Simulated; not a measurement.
# Ti2O4, r2SCAN +U: a self-consistent calculation at fixed positions

Program: an electronic-structure code (development build), plane waves with its own PAW datasets. The cell is strained, with displaced atoms. It was generated, and needn't be a real material.

## Input

Lengths are in Å, energies in eV and positions fractional. Keys for the starting density, mixing and convergence are left out.

```yaml
crystal:
  lattice:
    - [-1.89636032, 1.95957026, 4.72536711]
    - [1.87813108, -1.95245118, 4.71529175]
    - [1.87793556, 1.93402642, -4.72253744]
  atoms:
    - { symbol: Ti, position: [0.0057951, 0.00439844, 0.01077447], spin: 1.0 }
    - { symbol: Ti, position: [0.74714148, 0.25664958, 0.50080478], spin: 1.0 }
    - { symbol: O, position: [0.18164283, 0.18119054, 0.00647356] }
    - { symbol: O, position: [0.92219497, 0.41938715, 0.48935026] }
    - { symbol: O, position: [0.58381794, 0.06673731, 0.50224941] }
    - { symbol: O, position: [0.82442345, 0.80997386, 0.99134206] }
kpoints:
  mp_grid: { grid: [5, 5, 7], shift: [0.5, 0.0, 0.0] }
magnetization:
  spin_polarized: true
scf:
  occupations: { method: fermi_dirac, width: 0.0254 }
hamiltonian:
  pseudopotentials: { kind: paw }
  xc: r2scan
  hubbard:
    projectors: all-electron-ortho-atomic
    sites: [{ species: Ti, l: d, u_eff: 3.36 }]
basis:
  ecutwfc: 500
```

## Result

- Free energy: -7281.9575 eV per cell, -1213.6596 eV per atom (its zero depends on the PAW datasets)
- Energy extrapolated to zero smearing: -7281.9575 eV per cell
- Valence electrons: 48
- k-points at the start of the run: 88
- Spin: collinear, with every site's spin moment under 0.01 μB

Electrons near each atom are the smooth valence density's integral over a sphere (radii in Å: Ti 1.40, O 0.95). The spheres may overlap, only waves up to 11 Å⁻¹ are summed, and the values aren't ionic charges.

| Atom | Electrons |
|---|---|
| Ti 1 | 12.88 |
| Ti 2 | 13.12 |
| O 3 | 5.94 |
| O 4 | 6.02 |
| O 5 | 5.95 |
| O 6 | 6.00 |

Long-wave Fourier components of the smooth valence density, as its integral over the cell times exp(-iG·r), in electrons:

| h k l | d, Å | Re | Im |
|---|---|---|---|
| 1 1 -1 | 4.720 | -0.27 | 0.16 |
| 1 0 0 | 3.601 | 12.3 | 12.5 |
| 0 1 -1 | 3.598 | 12.6 | 12.5 |
| 1 0 -1 | 3.494 | 12.6 | -12.2 |
| 0 1 0 | 3.485 | 11.6 | -12.4 |
| 1 -1 0 | 2.716 | 0.01 | -0.33 |
| 0 0 1 | 2.690 | -0.02 | -0.59 |
| 2 1 -1 | 2.449 | -1.57 | 1.78 |
| 1 2 -2 | 2.446 | -2.18 | 1.81 |
| 2 1 -2 | 2.417 | -2.17 | -1.38 |
| 1 2 -1 | 2.408 | -0.94 | -2.14 |
| 2 2 -2 | 2.360 | 7.43 | -0.17 |
| 2 0 -1 | 2.358 | 2.92 | 0.69 |
| 0 2 -1 | 2.350 | 1.86 | -0.92 |

This state isn't known to be the ground state.
